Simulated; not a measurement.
# La2CaMoO6, HSE06: a self-consistent calculation at fixed positions

Program: an electronic-structure code (development build), plane waves with its own PAW datasets. The cell is a known structure type with other elements put in, at an estimated volume. It was generated, and needn't be a real material.

## Input

Lengths are in Å, energies in eV and positions fractional. Keys for the starting density, mixing and convergence are left out.

```yaml
crystal:
  lattice:
    - [0.0, 4.082228, 4.082228]
    - [4.082228, 0.0, 4.082228]
    - [4.082228, 4.082228, 0.0]
  atoms:
    - { symbol: La, position: [0.25, 0.25, 0.25] }
    - { symbol: La, position: [0.75, 0.75, 0.75] }
    - { symbol: Ca, position: [0.0, 0.0, 0.0] }
    - { symbol: Mo, position: [0.5, 0.5, 0.5] }
    - { symbol: O, position: [0.72814, 0.27186, 0.27186] }
    - { symbol: O, position: [0.27186, 0.72814, 0.27186] }
    - { symbol: O, position: [0.27186, 0.72814, 0.72814] }
    - { symbol: O, position: [0.72814, 0.27186, 0.72814] }
    - { symbol: O, position: [0.27186, 0.27186, 0.72814] }
    - { symbol: O, position: [0.72814, 0.72814, 0.27186] }
kpoints:
  mp_grid: { grid: [2, 2, 2], shift: [0, 0, 0] }
magnetization:
  spin_polarized: false
scf:
  occupations: { method: gaussian, width: 0.1158 }
hamiltonian:
  pseudopotentials: { kind: paw }
  xc: hse06
basis:
  ecutwfc: 420
```

## Result

The hybrid ran on the mesh above. Its free energy and density were then corrected to a 4×4×4 mesh, by adding the change that a PBE run showed between the two meshes.

- Free energy: -22698.1771 eV per cell, -2269.8177 eV per atom (its zero depends on the PAW datasets)
- Valence electrons: 82
- k-points at the start of the run: 3
- Spin: not polarised

Electrons near each atom are the smooth valence density's integral over a sphere (radii in Å: La 1.40, Ca 1.40, Mo 1.40, O 0.95). The spheres may overlap, only waves up to 11 Å⁻¹ are summed, and the values aren't ionic charges.

| Atom | Electrons |
|---|---|
| La 1 | 8.01 |
| La 2 | 8.01 |
| Ca 3 | 9.03 |
| Mo 4 | 14.59 |
| O 5 | 5.80 |
| O 6 | 5.80 |
| O 7 | 5.80 |
| O 8 | 5.80 |
| O 9 | 5.80 |
| O 10 | 5.80 |

Long-wave Fourier components of the smooth valence density, as its integral over the cell times exp(-iG·r), in electrons:

| h k l | d, Å | Re | Im |
|---|---|---|---|
| 0 0 1 | 4.714 | -7.33 | 0.00 |
| 0 1 0 | 4.714 | -7.33 | 0.00 |
| 1 0 0 | 4.714 | -7.33 | 0.00 |
| 1 1 1 | 4.714 | -7.33 | 0.00 |
| 0 1 1 | 4.082 | 15.8 | 0.00 |
| 1 0 1 | 4.082 | 15.8 | 0.00 |
| 1 1 0 | 4.082 | 15.8 | 0.00 |
| 0 1 -1 | 2.887 | 11.9 | 0.00 |
| 1 0 -1 | 2.887 | 11.9 | 0.00 |
| 1 1 2 | 2.887 | 11.9 | 0.00 |
| 1 2 1 | 2.887 | 11.9 | 0.00 |
| 1 -1 0 | 2.887 | 11.9 | 0.00 |
| 2 1 1 | 2.887 | 11.9 | 0.00 |
| 0 1 2 | 2.462 | -0.29 | 0.00 |

This state isn't known to be the ground state.
